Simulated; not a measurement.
# AuY, PBE: a self-consistent calculation at fixed positions

Program: an electronic-structure code (development build), plane waves with its own PAW datasets. The cell is a known structure type with other elements put in, then strained and with its atoms displaced. It was generated, and needn't be a real material.

## Input

Lengths are in Å, energies in eV and positions fractional. Keys for the starting density, mixing and convergence are left out.

```yaml
crystal:
  lattice:
    - [3.697082, -0.035971, -0.001108]
    - [-0.035971, 3.724767, -0.060445]
    - [-0.001108, -0.060445, 3.706882]
  atoms:
    - { symbol: Au, position: [0.003287, 0.008965, 0.011378] }
    - { symbol: "Y", position: [0.505183, 0.48333, 0.49924] }
kpoints:
  mp_grid: { grid: [5, 5, 5], shift: [0.0, 0.5, 0.5] }
magnetization:
  spin_polarized: false
scf:
  occupations: { method: gaussian, width: 0.1232 }
  lower_state_search: "off"
hamiltonian:
  pseudopotentials: { kind: paw }
  xc: pbe
basis:
  ecutwfc: 420
```

## Result

- Free energy: -16999.6481 eV per cell, -8499.8241 eV per atom (its zero depends on the PAW datasets)
- Energy extrapolated to zero smearing: -16999.6454 eV per cell
- Valence electrons: 30
- k-points at the start of the run: 63
- Spin: not polarised

Electrons near each atom are the smooth valence density's integral over a sphere (radii in Å: Au 1.40, Y 1.40). The spheres may overlap, only waves up to 11 Å⁻¹ are summed, and the values aren't ionic charges.

| Atom | Electrons |
|---|---|
| Au 1 | 17.81 |
| Y 2 | 8.74 |

Long-wave Fourier components of the smooth valence density, as its integral over the cell times exp(-iG·r), in electrons:

| h k l | d, Å | Re | Im |
|---|---|---|---|
| 0 1 0 | 3.723 | 7.36 | -1.47 |
| 0 0 1 | 3.705 | 7.30 | -1.02 |
| 1 0 0 | 3.697 | 7.35 | -0.07 |
| 0 1 -1 | 2.670 | 14.9 | 0.60 |
| 1 -1 0 | 2.649 | 14.7 | -0.24 |
| 1 0 -1 | 2.618 | 14.6 | 0.36 |
| 1 0 1 | 2.616 | 14.5 | -1.06 |
| 1 1 0 | 2.598 | 14.4 | -0.47 |
| 0 1 1 | 2.584 | 14.2 | -0.82 |
| 1 -1 1 | 2.178 | 4.59 | 0.16 |
| 1 1 -1 | 2.151 | 4.50 | -0.27 |
| 1 -1 -1 | 2.132 | 4.42 | 1.29 |
| 1 1 1 | 2.104 | 4.28 | -1.36 |
| 0 2 0 | 1.861 | 8.48 | -0.20 |

This state isn't known to be the ground state.
